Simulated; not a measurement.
# Cs2H6B6, BLYP: a self-consistent calculation at fixed positions

Program: an electronic-structure code (development build), plane waves with its own PAW datasets. The cell is disordered. It was generated, and needn't be a real material.

## Input

Lengths are in Å, energies in eV and positions fractional. Keys for the starting density, mixing and convergence are left out.

```yaml
crystal:
  lattice:
    - [6.825329, 0.668778, 0.202818]
    - [0.237646, 6.366711, 0.4524]
    - [0.265385, 0.092145, 5.355408]
  atoms:
    - { symbol: Cs, position: [0.767656, 0.278737, 0.483121] }
    - { symbol: Cs, position: [0.613118, 0.822953, 0.023767] }
    - { symbol: H, position: [0.104042, 0.965444, 0.380909] }
    - { symbol: H, position: [0.432308, 0.471967, 0.82591] }
    - { symbol: H, position: [0.204409, 0.996723, 0.049622] }
    - { symbol: H, position: [0.04146, 0.074429, 0.900499] }
    - { symbol: H, position: [0.968611, 0.984618, 0.141483] }
    - { symbol: H, position: [0.603375, 0.707304, 0.538126] }
    - { symbol: B, position: [0.31122, 0.23907, 0.894228] }
    - { symbol: B, position: [0.892962, 0.746505, 0.507477] }
    - { symbol: B, position: [0.231617, 0.193125, 0.361618] }
    - { symbol: B, position: [0.242716, 0.519944, 0.604071] }
    - { symbol: B, position: [0.352197, 0.451476, 0.169249] }
    - { symbol: B, position: [0.018208, 0.402631, 0.918381] }
kpoints:
  mp_grid: { grid: [3, 3, 4], shift: [0.5, 0.0, 0.5] }
magnetization:
  spin_polarized: false
scf:
  occupations: { method: fermi_dirac }
  lower_state_search: "off"
hamiltonian:
  pseudopotentials: { kind: paw }
  xc: blyp
basis:
  ecutwfc: 420
```

## Result

- Free energy: -12389.7168 eV per cell, -884.9798 eV per atom (its zero depends on the PAW datasets)
- Energy extrapolated to zero smearing: -12389.6355 eV per cell
- Valence electrons: 42
- k-points at the start of the run: 18
- Spin: not polarised

Electrons near each atom are the smooth valence density's integral over a sphere (radii in Å: Cs 1.40, H 0.66, B 1.15). The spheres may overlap, only waves up to 11 Å⁻¹ are summed, and the values aren't ionic charges.

| Atom | Electrons |
|---|---|
| Cs 1 | 6.71 |
| Cs 2 | 6.72 |
| H 3 | 0.52 |
| H 4 | 0.55 |
| H 5 | 0.52 |
| H 6 | 0.51 |
| H 7 | 0.52 |
| H 8 | 0.56 |
| B 9 | 2.30 |
| B 10 | 2.00 |
| B 11 | 2.15 |
| B 12 | 2.10 |
| B 13 | 2.25 |
| B 14 | 2.16 |

Long-wave Fourier components of the smooth valence density, as its integral over the cell times exp(-iG·r), in electrons:

| h k l | d, Å | Re | Im |
|---|---|---|---|
| 1 0 0 | 6.781 | -0.94 | 2.06 |
| 0 1 0 | 6.308 | -1.78 | -4.05 |
| 0 0 1 | 5.328 | 0.35 | -1.30 |
| 1 1 0 | 4.950 | -3.34 | -1.27 |
| 1 -1 0 | 4.345 | 4.62 | 5.66 |
| 1 0 1 | 4.338 | -3.96 | -3.02 |
| 0 1 1 | 4.240 | 3.22 | 1.64 |
| 1 0 -1 | 4.056 | -4.31 | -3.86 |
| 0 1 -1 | 3.919 | 2.76 | 6.41 |
| 1 1 1 | 3.850 | -8.23 | -3.27 |
| 1 1 -1 | 3.438 | -5.84 | -0.45 |
| 2 0 0 | 3.390 | -4.21 | -0.84 |
| 1 -1 -1 | 3.385 | 4.73 | 5.96 |
| 1 -1 1 | 3.350 | 3.43 | 2.63 |

This state isn't known to be the ground state.
